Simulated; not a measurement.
# K2OsCl6, a composed functional: a self-consistent calculation at fixed positions

Program: an electronic-structure code (development build), plane waves with its own PAW datasets. The cell is a slab in vacuum. It was generated, and needn't be a real material.

## Input

Lengths are in Å, energies in eV and positions fractional. Keys for the starting density, mixing and convergence are left out.

```yaml
crystal:
  lattice:
    - [6.896563, 0.0, 0.0]
    - [-3.444927, -5.928227, 0.0]
    - [0.0, 0.0, 21.27580221]
  atoms:
    - { symbol: K, position: [0.953096, 0.045308, 0.5340666], spin: 0.0 }
    - { symbol: K, position: [0.298387, 0.714396, 0.40333383], spin: 0.0 }
    - { symbol: Os, position: [0.282172, 0.716835, 0.6004851], spin: 2.0 }
    - { symbol: Cl, position: [0.28396, 0.203585, 0.3995149], spin: 0.0 }
    - { symbol: Cl, position: [0.801721, 0.712701, 0.40062657], spin: 0.0 }
    - { symbol: Cl, position: [0.955864, 0.544606, 0.53720984], spin: 0.0 }
    - { symbol: Cl, position: [0.445231, 0.02607, 0.53883539], spin: 0.0 }
    - { symbol: Cl, position: [0.79787, 0.203018, 0.40169704], spin: 0.0 }
    - { symbol: Cl, position: [0.451278, 0.55017, 0.53419694], spin: 0.0 }
kpoints:
  mp_grid: { grid: [3, 3, 1], shift: [0.0, 0.0, 0.0] }
magnetization:
  spin_polarized: true
scf:
  occupations: { method: fermi_dirac, width: 0.0129 }
hamiltonian:
  pseudopotentials: { kind: paw }
  xc: { exchange: r2scan, correlation: pbe }
efield:
  axis: 3
  dipole_correction: true
  amplitude: -0.099
basis:
  ecutwfc: 500
```

## Result

- Free energy: -20986.2198 eV per cell, -2331.8022 eV per atom (its zero depends on the PAW datasets)
- Energy extrapolated to zero smearing: -20986.2182 eV per cell
- Valence electrons: 76
- k-points at the start of the run: 5
- Spin: collinear
- Total spin moment of the cell: about 6.0 μB

Electrons near each atom are the smooth valence density's integral over a sphere (radii in Å: K 1.40, Os 1.40, Cl 1.28). The spheres may overlap, only waves up to 11 Å⁻¹ are summed, and the values aren't ionic charges. The spin moments are the program's own, from other spheres that don't overlap.

| Atom | Electrons | Spin moment, μB |
|---|---|---|
| K 1 | 7.79 | 0.00 |
| K 2 | 7.79 | 0.00 |
| Os 3 | 14.43 | 2.35 |
| Cl 4 | 6.02 | 0.55 |
| Cl 5 | 6.02 | 0.55 |
| Cl 6 | 6.23 | 0.18 |
| Cl 7 | 6.29 | 0.15 |
| Cl 8 | 6.03 | 0.52 |
| Cl 9 | 6.21 | 0.19 |

Long-wave Fourier components of the smooth valence density, as the integral over the cell of the density times exp(-iG·r), in electrons:

| h k l | d, Å | Re | Im |
|---|---|---|---|
| 0 0 1 | 21.276 | -65.7 | -1.38 |
| 0 0 2 | 10.638 | 39.4 | 0.19 |
| 0 0 3 | 7.092 | -8.71 | 4.55 |
| 1 0 0 | 5.963 | -1.05 | -14.7 |
| 1 -1 0 | 5.960 | -12.6 | 7.74 |
| 0 1 0 | 5.928 | -0.83 | 15.1 |
| 1 0 1 | 5.742 | 7.50 | 10.2 |
| 1 0 -1 | 5.742 | -6.36 | 13.3 |
| 1 -1 1 | 5.739 | 7.21 | -13.5 |
| 1 -1 -1 | 5.739 | 12.7 | 0.33 |
| 0 1 1 | 5.711 | -6.60 | -13.8 |
| 0 1 -1 | 5.711 | 7.47 | -10.7 |
| 0 0 4 | 5.319 | -14.6 | -11.6 |
| 1 0 2 | 5.202 | -10.0 | -2.18 |

This state isn't known to be the ground state.
